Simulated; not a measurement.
# K2CdSe2O6, PBE: a self-consistent calculation at fixed positions

Program: an electronic-structure code (development build), plane waves with its own PAW datasets. The cell is a known structure type with other elements put in, then strained and with its atoms displaced. It was generated, and needn't be a real material.

## Input

Lengths are in Å, energies in eV and positions fractional. Keys for the starting density, mixing and convergence are left out.

```yaml
crystal:
  lattice:
    - [5.613133, -0.176697, -0.05288]
    - [-2.959591, 4.951956, 0.114291]
    - [-2.920515, 1.830291, 6.875295]
  atoms:
    - { symbol: K, position: [0.819515, 0.176709, 0.42245] }
    - { symbol: K, position: [0.199892, 0.802414, 0.599875] }
    - { symbol: Cd, position: [0.000545, 0.013801, 0.00427] }
    - { symbol: Se, position: [0.626075, 0.341008, 0.909269] }
    - { symbol: Se, position: [0.377278, 0.630671, 0.106738] }
    - { symbol: O, position: [0.723196, 0.251351, 0.761858] }
    - { symbol: O, position: [0.796439, 0.711212, 0.814072] }
    - { symbol: O, position: [0.262809, 0.256148, 0.794075] }
    - { symbol: O, position: [0.229747, 0.768293, 0.204895] }
    - { symbol: O, position: [0.715135, 0.766222, 0.191989] }
    - { symbol: O, position: [0.234751, 0.282253, 0.193848] }
kpoints:
  mp_grid: { grid: [4, 4, 3], shift: [0.0, 0.0, 0.5] }
magnetization:
  spin_polarized: false
scf:
  occupations: { method: fermi_dirac }
  lower_state_search: "off"
hamiltonian:
  pseudopotentials: { kind: paw }
  xc: pbe
basis:
  ecutwfc: 420
```

## Result

- Free energy: -25669.7982 eV per cell, -2333.6180 eV per atom (its zero depends on the PAW datasets)
- Energy extrapolated to zero smearing: -25669.7982 eV per cell
- Valence electrons: 106
- k-points at the start of the run: 26
- Spin: not polarised

Electrons near each atom are the smooth valence density's integral over a sphere (radii in Å: K 1.40, Cd 1.40, Se 1.40, O 0.95). The spheres may overlap, only waves up to 11 Å⁻¹ are summed, and the values aren't ionic charges.

| Atom | Electrons |
|---|---|
| K 1 | 7.79 |
| K 2 | 7.80 |
| Cd 3 | 19.06 |
| Se 4 | 16.35 |
| Se 5 | 17.13 |
| O 6 | 5.66 |
| O 7 | 5.69 |
| O 8 | 5.72 |
| O 9 | 5.62 |
| O 10 | 5.93 |
| O 11 | 5.83 |

Long-wave Fourier components of the smooth valence density, as its integral over the cell times exp(-iG·r), in electrons:

| h k l | d, Å | Re | Im |
|---|---|---|---|
| 0 0 1 | 6.816 | 38.5 | -0.40 |
| 1 -1 -1 | 4.885 | 1.58 | 2.49 |
| 0 1 0 | 4.686 | 4.25 | -2.54 |
| 1 0 0 | 4.609 | 3.20 | -0.60 |
| 0 1 1 | 4.446 | 14.7 | -1.61 |
| 1 -1 0 | 4.427 | 13.3 | 0.93 |
| 1 0 -1 | 4.287 | 11.8 | -0.47 |
| 1 -1 -2 | 3.631 | -13.3 | 2.27 |
| 1 0 1 | 3.475 | -14.8 | 0.23 |
| 0 1 -1 | 3.460 | -15.7 | -0.64 |
| 0 0 2 | 3.408 | 3.18 | -4.40 |
| 0 1 2 | 3.183 | 39.6 | -2.21 |
| 1 -1 1 | 3.113 | 42.7 | -3.34 |
| 1 0 -2 | 3.089 | 37.0 | 1.91 |

This state isn't known to be the ground state.
